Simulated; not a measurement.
# Sb4La4, a composed functional: a self-consistent calculation at fixed positions

Program: an electronic-structure code (development build), plane waves with its own PAW datasets. The cell is a known structure type with other elements put in, at an estimated volume. It was generated, and needn't be a real material.

## Input

Lengths are in Å, energies in eV and positions fractional. Keys for the starting density, mixing and convergence are left out.

```yaml
crystal:
  lattice:
    - [4.912628, 0.0, 0.0]
    - [2.456314, -7.416894, 0.0]
    - [0.0, 0.0, -7.26819]
  atoms:
    - { symbol: Sb, position: [0.40206, 0.19588, 0.44428] }
    - { symbol: Sb, position: [0.59794, 0.80412, 0.94428] }
    - { symbol: Sb, position: [0.59794, 0.80412, 0.55572] }
    - { symbol: Sb, position: [0.40206, 0.19588, 0.05572] }
    - { symbol: La, position: [0.04827, 0.90346, 0.25] }
    - { symbol: La, position: [0.95173, 0.09654, 0.75] }
    - { symbol: La, position: [0.22565, 0.5487, 0.75] }
    - { symbol: La, position: [0.77435, 0.4513, 0.25] }
kpoints:
  mp_grid: { grid: [4, 3, 3], shift: [0.5, 0.0, 0.0] }
magnetization:
  spin_polarized: false
scf:
  occupations: { method: gaussian, width: 0.0249 }
  lower_state_search: "off"
hamiltonian:
  pseudopotentials: { kind: paw }
  xc: { exchange: { rpbe: 0.38, b88: 0.62 }, correlation: pbe }
basis:
  ecutwfc: 420
```

## Result

- Free energy: -51084.6715 eV per cell, -6385.5839 eV per atom (its zero depends on the PAW datasets)
- Energy extrapolated to zero smearing: -51084.6696 eV per cell
- Valence electrons: 104
- k-points at the start of the run: 12
- Spin: not polarised

Electrons near each atom are the smooth valence density's integral over a sphere (radii in Å: Sb 1.40, La 1.40). The spheres may overlap, only waves up to 11 Å⁻¹ are summed, and the values aren't ionic charges.

| Atom | Electrons |
|---|---|
| Sb 1 | 13.19 |
| Sb 2 | 13.19 |
| Sb 3 | 13.19 |
| Sb 4 | 13.19 |
| La 5 | 8.19 |
| La 6 | 8.19 |
| La 7 | 8.16 |
| La 8 | 8.16 |

Long-wave Fourier components of the smooth valence density, as its integral over the cell times exp(-iG·r), in electrons:

| h k l | d, Å | Re | Im |
|---|---|---|---|
| 0 1 0 | 7.417 | 15.6 | 0.00 |
| 0 1 1 | 5.191 | -11.8 | 0.00 |
| 0 1 -1 | 5.191 | 11.8 | 0.00 |
| 1 0 0 | 4.663 | -23.2 | 0.00 |
| 1 1 0 | 4.663 | -23.2 | 0.00 |
| 1 0 1 | 3.925 | -0.57 | 0.00 |
| 1 0 -1 | 3.925 | 0.57 | 0.00 |
| 1 1 1 | 3.925 | 0.58 | 0.00 |
| 1 1 -1 | 3.925 | -0.58 | 0.00 |
| 0 2 0 | 3.708 | -19.8 | 0.00 |
| 0 0 2 | 3.634 | 10.4 | 0.00 |
| 1 2 0 | 3.485 | 12.6 | 0.00 |
| 1 -1 0 | 3.485 | 12.6 | 0.00 |
| 0 2 1 | 3.303 | 5.75 | 0.00 |

This state isn't known to be the ground state.
